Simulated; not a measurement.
# BiNd, r2SCAN: a self-consistent calculation at fixed positions

Program: an electronic-structure code (development build), plane waves with its own PAW datasets. The cell is a known structure type with other elements put in, then strained and with its atoms displaced. It was generated, and needn't be a real material.

## Input

Lengths are in Å, energies in eV and positions fractional. Keys for the starting density, mixing and convergence are left out.

```yaml
crystal:
  lattice:
    - [-0.002306, 3.241613, 3.217828]
    - [3.193702, 0.00602, 3.209501]
    - [3.192821, 3.232406, 0.006901]
  atoms:
    - { symbol: Bi, position: [0.083833, 0.956079, 0.95005] }
    - { symbol: Nd, position: [0.502849, 0.66499, 0.406615] }
kpoints:
  mp_grid: { grid: [5, 5, 5], shift: [0.0, 0.0, 0.0] }
magnetization:
  spin_polarized: false
scf:
  occupations: { method: fermi_dirac }
  lower_state_search: standard
hamiltonian:
  pseudopotentials: { kind: paw }
  xc: r2scan
basis:
  ecutwfc: 500
```

## Result

- Free energy: -19754.3502 eV per cell, -9877.1751 eV per atom (its zero depends on the PAW datasets)
- Energy extrapolated to zero smearing: -19754.1578 eV per cell
- Valence electrons: 29
- k-points at the start of the run: 63
- Spin: not polarised

Electrons near each atom are the smooth valence density's integral over a sphere (radii in Å: Bi 1.40, Nd 1.40). The spheres may overlap, only waves up to 11 Å⁻¹ are summed, and the values aren't ionic charges.

| Atom | Electrons |
|---|---|
| Bi 1 | 13.22 |
| Nd 2 | 11.63 |

Long-wave Fourier components of the smooth valence density, as the integral over the cell of the density times exp(-iG·r), in electrons:

| h k l | d, Å | Re | Im |
|---|---|---|---|
| 1 0 0 | 3.717 | 0.24 | -4.77 |
| 1 1 1 | 3.714 | 2.43 | 4.32 |
| 0 1 0 | 3.705 | 5.27 | 9.76 |
| 0 0 1 | 3.703 | 2.44 | -1.52 |
| 1 0 1 | 3.234 | 14.4 | 2.01 |
| 1 1 0 | 3.210 | 11.8 | -8.25 |
| 0 1 1 | 3.194 | 13.3 | 1.69 |
| 2 1 1 | 2.284 | 8.62 | -4.41 |
| 1 -1 0 | 2.274 | 5.97 | -0.25 |
| 0 1 -1 | 2.273 | 5.16 | -4.46 |
| 1 1 2 | 2.272 | 9.16 | 2.47 |
| 1 0 -1 | 2.265 | 6.99 | -6.34 |
| 1 2 1 | 2.264 | 5.32 | -2.43 |
| 2 0 1 | 1.950 | 0.42 | -4.32 |

This state isn't known to be the ground state. Spin polarisation was switched off, and a magnetic state may lie much lower.
